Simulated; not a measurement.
# Ti2CaS2, a composed functional: a self-consistent calculation at fixed positions

Program: an electronic-structure code (development build), plane waves with its own PAW datasets. The cell is a known structure type with other elements put in, at an estimated volume. It was generated, and needn't be a real material.

## Input

Lengths are in Å, energies in eV and positions fractional. Keys for the starting density, mixing and convergence are left out.

```yaml
crystal:
  lattice:
    - [1.99076432, 3.44810447, 0.0]
    - [-1.99076432, 3.44810447, 0.0]
    - [0.0, 0.0, 6.59175341]
  atoms:
    - { symbol: Ti, position: [0.3333, 0.3334, 0.37649], spin: 1.0 }
    - { symbol: Ti, position: [0.6667, 0.6666, 0.62351], spin: 1.0 }
    - { symbol: Ca, position: [0.0, 0.0, 0.0] }
    - { symbol: S, position: [0.3333, 0.3334, 0.7463] }
    - { symbol: S, position: [0.6667, 0.6666, 0.2537] }
kpoints:
  mp_grid: { grid: [5, 5, 3], shift: [0, 0, 0] }
magnetization:
  spin_polarized: true
scf:
  occupations: { method: fermi_dirac, width: 0.0397 }
hamiltonian:
  pseudopotentials: { kind: paw }
  xc:
    exchange: pbe
    correlation: pbe
    exx: { coeff: 0.351, omega: 0.135 }
basis:
  ecutwfc: 420
```

## Result

- Free energy: -8627.9433 eV per cell, -1725.5887 eV per atom (its zero depends on the PAW datasets)
- Energy extrapolated to zero smearing: -8627.9410 eV per cell
- Valence electrons: 46
- k-points at the start of the run: 24
- Spin: collinear
- Total spin moment of the cell: about 0.2 μB

Electrons near each atom are the smooth valence density's integral over a sphere (radii in Å: Ti 1.40, Ca 1.40, S 1.32). The spheres may overlap, only waves up to 11 Å⁻¹ are summed, and the values aren't ionic charges. The spin moments are the program's own, from other spheres that don't overlap.

| Atom | Electrons | Spin moment, μB |
|---|---|---|
| Ti 1 | 11.15 | -1.03 |
| Ti 2 | 11.15 | 1.11 |
| Ca 3 | 8.52 | 0.03 |
| S 4 | 5.66 | -0.01 |
| S 5 | 5.66 | 0.00 |

Long-wave Fourier components of the smooth valence density, as its integral over the cell times exp(-iG·r), in electrons:

| h k l | d, Å | Re | Im |
|---|---|---|---|
| 0 0 1 | 6.592 | -6.91 | 0.00 |
| 0 1 0 | 3.448 | -5.11 | 0.00 |
| 1 0 0 | 3.448 | -5.10 | 0.00 |
| 1 1 0 | 3.448 | -5.10 | 0.00 |
| 0 0 2 | 3.296 | 0.36 | 0.01 |
| 0 1 1 | 3.055 | 6.76 | 0.00 |
| 0 1 -1 | 3.055 | 15.3 | 0.02 |
| 1 0 1 | 3.055 | 6.75 | 0.00 |
| 1 0 -1 | 3.055 | 15.3 | 0.02 |
| 1 1 1 | 3.055 | 15.3 | -0.02 |
| 1 1 -1 | 3.055 | 6.75 | 0.00 |
| 0 1 2 | 2.382 | 16.1 | 0.00 |
| 0 1 -2 | 2.382 | -4.22 | 0.01 |
| 1 0 2 | 2.382 | 16.1 | 0.00 |

This state isn't known to be the ground state.
